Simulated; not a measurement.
# Cs2Ni2Cl6, r2SCAN: a self-consistent calculation at fixed positions

Program: an electronic-structure code (development build), plane waves with its own PAW datasets. The cell is a slab in vacuum. It was generated, and needn't be a real material.

## Input

Lengths are in Å, energies in eV and positions fractional. Keys for the starting density, mixing and convergence are left out.

```yaml
crystal:
  lattice:
    - [7.268851, 0.0, 0.0]
    - [3.641358, -6.273845, 0.0]
    - [0.0, 0.0, 21.8032585]
  atoms:
    - { symbol: Cs, position: [0.635629, 0.689054, 0.52885519] }
    - { symbol: Cs, position: [0.374865, 0.284788, 0.39609897] }
    - { symbol: Ni, position: [0.054769, 0.966038, 0.61015002] }
    - { symbol: Ni, position: [0.036555, 0.972449, 0.45969309] }
    - { symbol: Cl, position: [0.308021, 0.846038, 0.38984999] }
    - { symbol: Cl, position: [0.150872, 0.708969, 0.535889] }
    - { symbol: Cl, position: [0.834907, 0.847172, 0.39409796] }
    - { symbol: Cl, position: [0.725416, 0.138818, 0.53999978] }
    - { symbol: Cl, position: [0.842783, 0.310373, 0.41637911] }
    - { symbol: Cl, position: [0.137147, 0.190548, 0.52902513] }
kpoints:
  mp_grid: { grid: [3, 3, 1], shift: [0.0, 0.5, 0.0] }
magnetization:
  spin_polarized: false
scf:
  occupations: { method: fermi_dirac, width: 0.0826 }
  lower_state_search: "off"
hamiltonian:
  pseudopotentials: { kind: paw }
  xc: r2scan
efield:
  axis: 3
  dipole_correction: true
basis:
  ecutwfc: 500
```

## Result

- Free energy: -29572.7529 eV per cell, -2957.2753 eV per atom (its zero depends on the PAW datasets)
- Energy extrapolated to zero smearing: -29572.5893 eV per cell
- Valence electrons: 96
- k-points at the start of the run: 5
- Spin: not polarised

Electrons near each atom are the smooth valence density's integral over a sphere (radii in Å: Cs 1.40, Ni 1.38, Cl 1.28). The spheres may overlap, only waves up to 11 Å⁻¹ are summed, and the values aren't ionic charges.

| Atom | Electrons |
|---|---|
| Cs 1 | 6.68 |
| Cs 2 | 6.68 |
| Ni 3 | 17.02 |
| Ni 4 | 17.27 |
| Cl 5 | 6.17 |
| Cl 6 | 6.23 |
| Cl 7 | 6.14 |
| Cl 8 | 6.16 |
| Cl 9 | 6.17 |
| Cl 10 | 6.16 |

Long-wave Fourier components of the smooth valence density, as its integral over the cell times exp(-iG·r), in electrons:

| h k l | d, Å | Re | Im |
|---|---|---|---|
| 0 0 1 | 21.803 | -83.7 | -4.59 |
| 0 0 2 | 10.902 | 52.7 | 6.70 |
| 0 0 3 | 7.268 | -16.8 | -5.70 |
| 1 1 0 | 6.293 | 35.7 | -3.96 |
| 1 0 0 | 6.287 | 33.4 | -7.86 |
| 0 1 0 | 6.274 | 37.8 | 5.91 |
| 1 1 1 | 6.046 | -29.1 | 10.8 |
| 1 1 -1 | 6.046 | -33.1 | -2.81 |
| 1 0 1 | 6.041 | -27.9 | 12.9 |
| 1 0 -1 | 6.041 | -31.0 | -0.80 |
| 0 1 1 | 6.029 | -34.5 | -0.42 |
| 0 1 -1 | 6.029 | -30.3 | -9.24 |
| 0 0 4 | 5.451 | -9.83 | 3.10 |
| 1 1 2 | 5.450 | 16.7 | -12.8 |

This state isn't known to be the ground state.
